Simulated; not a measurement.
# Yb2Pt4Si4, PBE: a self-consistent calculation at fixed positions

Program: an electronic-structure code (development build), plane waves with its own PAW datasets. The cell is a known structure type with other elements put in, at an estimated volume. It was generated, and needn't be a real material.

## Input

Lengths are in Å, energies in eV and positions fractional. Keys for the starting density, mixing and convergence are left out.

```yaml
crystal:
  lattice:
    - [4.16405759, 0.0, 0.0]
    - [0.0, 4.16405759, 0.0]
    - [0.0, 0.0, 9.61408098]
  symmetry: { detect: false, time_reversal: true }
  atoms:
    - { symbol: Yb, position: [0.0, 0.5, 0.2515], spin: 1.0 }
    - { symbol: Yb, position: [0.5, 0.0, 0.7485], spin: 1.0 }
    - { symbol: Pt, position: [0.0, 0.0, 0.0] }
    - { symbol: Pt, position: [0.5, 0.5, 0.0] }
    - { symbol: Pt, position: [0.0, 0.5, 0.6221] }
    - { symbol: Pt, position: [0.5, 0.0, 0.3779] }
    - { symbol: Si, position: [0.0, 0.5, 0.8665] }
    - { symbol: Si, position: [0.5, 0.0, 0.1335] }
    - { symbol: Si, position: [0.0, 0.0, 0.5] }
    - { symbol: Si, position: [0.5, 0.5, 0.5] }
kpoints:
  mp_grid: { grid: [4, 4, 2], shift: [0.0, 0.0, 0.5] }
magnetization:
  spin_polarized: true
scf:
  occupations: { method: fermi_dirac, width: 0.0108 }
  lower_state_search: standard
hamiltonian:
  pseudopotentials: { kind: paw }
  xc: pbe
basis:
  ecutwfc: 420
```

## Result

- Free energy: -80234.9490 eV per cell, -8023.4949 eV per atom (its zero depends on the PAW datasets)
- Energy extrapolated to zero smearing: -80234.9471 eV per cell
- Valence electrons: 136
- k-points at the start of the run: 16
- Spin: collinear
- Total spin moment of the cell: about 0.4 μB

Electrons near each atom are the smooth valence density's integral over a sphere (radii in Å: Yb 1.40, Pt 1.40, Si 1.40). The spheres may overlap, only waves up to 11 Å⁻¹ are summed, and the values aren't ionic charges. The spin moments are the program's own, from other spheres that don't overlap.

| Atom | Electrons | Spin moment, μB |
|---|---|---|
| Yb 1 | 22.07 | 0.11 |
| Yb 2 | 22.07 | 0.11 |
| Pt 3 | 17.26 | 0.01 |
| Pt 4 | 17.26 | 0.01 |
| Pt 5 | 17.49 | 0.01 |
| Pt 6 | 17.49 | 0.01 |
| Si 7 | 3.94 | 0.01 |
| Si 8 | 3.94 | 0.01 |
| Si 9 | 3.92 | 0.00 |
| Si 10 | 3.92 | 0.00 |

Long-wave Fourier components of the smooth valence density, as its integral over the cell times exp(-iG·r), in electrons:

| h k l | d, Å | Re | Im |
|---|---|---|---|
| 0 0 1 | 9.614 | 6.77 | 0.00 |
| 0 0 2 | 4.807 | -5.89 | 0.00 |
| 0 1 1 | 3.821 | 0.00 | 16.3 |
| 0 1 -1 | 3.821 | 0.00 | -16.3 |
| 1 0 1 | 3.821 | 0.00 | -16.3 |
| 1 0 -1 | 3.821 | 0.00 | 16.3 |
| 0 0 3 | 3.205 | 34.7 | 0.00 |
| 0 1 2 | 3.147 | 0.00 | 19.6 |
| 0 1 -2 | 3.147 | 0.00 | -19.6 |
| 1 0 2 | 3.147 | 0.00 | -19.6 |
| 1 0 -2 | 3.147 | 0.00 | 19.6 |
| 1 1 0 | 2.944 | -32.3 | 0.00 |
| 1 -1 0 | 2.944 | -32.3 | 0.00 |
| 1 1 1 | 2.815 | 32.4 | 0.00 |

This state isn't known to be the ground state.
